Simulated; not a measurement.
# O2As4Eu7Ta, r2SCAN +U: a self-consistent calculation at fixed positions

Program: an electronic-structure code (development build), plane waves with its own PAW datasets. The cell is a crystal's, with a point defect. It was generated, and needn't be a real material.

## Input

Lengths are in Å, energies in eV and positions fractional. Keys for the starting density, mixing and convergence are left out.

```yaml
crystal:
  lattice:
    - [-2.518722, 2.352561, 7.941188]
    - [4.776304, -0.001812, -0.076748]
    - [-0.003624, 9.373992, 0.009656]
  atoms:
    - { symbol: O, position: [0.979475, 0.464441, 0.288831] }
    - { symbol: O, position: [0.997585, 0.522418, 0.74803] }
    - { symbol: As, position: [0.308905, 0.147698, 0.932349] }
    - { symbol: As, position: [0.304142, 0.194488, 0.428359] }
    - { symbol: As, position: [0.680451, 0.8144, 0.606751] }
    - { symbol: As, position: [0.70084, 0.85817, 0.050779] }
    - { symbol: Eu, position: [0.650754, 0.262158, 0.797615] }
    - { symbol: Eu, position: [0.626266, 0.253653, 0.350312] }
    - { symbol: Eu, position: [0.369125, 0.721615, 0.655505] }
    - { symbol: Eu, position: [0.347903, 0.706291, 0.15662] }
    - { symbol: Eu, position: [0.994903, 0.99139, 0.249431] }
    - { symbol: Eu, position: [0.018618, 0.987506, 0.752583] }
    - { symbol: Ta, position: [0.008476, 0.509223, 0.969457] }
    - { symbol: Eu, position: [0.994481, 0.465212, 0.533009] }
kpoints:
  mp_grid: { grid: [3, 4, 2], shift: [0.5, 0.0, 0.0] }
magnetization:
  spin_polarized: false
scf:
  occupations: { method: fermi_dirac }
hamiltonian:
  pseudopotentials: { kind: paw }
  xc: r2scan
  hubbard:
    projectors: all-electron-ortho-atomic
    sites: [{ species: Eu, l: f, u: 7.98, j: 0.89 }]
basis:
  ecutwfc: 500
```

## Result

- Free energy: -91962.1998 eV per cell, -6568.7286 eV per atom (its zero depends on the PAW datasets)
- Energy extrapolated to zero smearing: -91962.0111 eV per cell
- Valence electrons: 204
- k-points at the start of the run: 14
- Spin: not polarised

Electrons near each atom are the smooth valence density's integral over a sphere (radii in Å: O 0.95, As 1.40, Eu 1.40, Ta 1.40). The spheres may overlap, only waves up to 11 Å⁻¹ are summed, and the values aren't ionic charges.

| Atom | Electrons |
|---|---|
| O 1 | 5.64 |
| O 2 | 5.84 |
| As 3 | 14.00 |
| As 4 | 14.13 |
| As 5 | 14.25 |
| As 6 | 13.96 |
| Eu 7 | 14.67 |
| Eu 8 | 14.58 |
| Eu 9 | 14.72 |
| Eu 10 | 14.53 |
| Eu 11 | 14.57 |
| Eu 12 | 14.83 |
| Ta 13 | 10.98 |
| Eu 14 | 14.92 |

Eigenvalues of the Hubbard occupation matrices (for one spin):

- Eu 7 4f: 0.00 0.00 0.01 0.01 1.00 1.00 1.00
- Eu 8 4f: 0.00 0.00 0.01 0.01 1.00 1.00 1.00
- Eu 9 4f: 0.00 0.00 0.01 0.01 1.00 1.00 1.00
- Eu 10 4f: 0.00 0.00 0.01 0.01 1.00 1.00 1.00
- Eu 11 4f: 0.00 0.01 0.01 0.01 1.00 1.00 1.00
- Eu 12 4f: 0.00 0.01 0.01 0.01 1.00 1.00 1.00
- Eu 14 4f: 0.00 0.01 0.01 0.03 1.00 1.00 1.00

Long-wave Fourier components of the smooth valence density, as its integral over the cell times exp(-iG·r), in electrons:

| h k l | d, Å | Re | Im |
|---|---|---|---|
| 0 0 1 | 8.982 | -6.91 | 12.1 |
| 1 0 0 | 7.897 | 9.90 | -1.17 |
| 1 0 1 | 7.009 | -5.13 | -0.09 |
| 1 0 -1 | 5.234 | 4.74 | -3.26 |
| 1 -1 0 | 4.612 | -10.0 | 3.21 |
| 0 1 0 | 4.530 | 10.8 | -2.12 |
| 1 0 2 | 4.496 | -5.93 | -2.39 |
| 0 0 2 | 4.491 | -9.86 | -3.56 |
| 1 -1 1 | 4.234 | 5.67 | -4.44 |
| 0 1 1 | 4.200 | 5.08 | 6.21 |
| 2 0 1 | 4.069 | -0.98 | 4.22 |
| 1 -1 -1 | 3.982 | 2.44 | 4.83 |
| 2 0 0 | 3.949 | 9.77 | -1.27 |
| 0 1 -1 | 3.905 | 14.8 | 10.2 |

A later search on this cell and these settings reached a state 1.3 meV per atom lower, so the state above isn't the ground state.
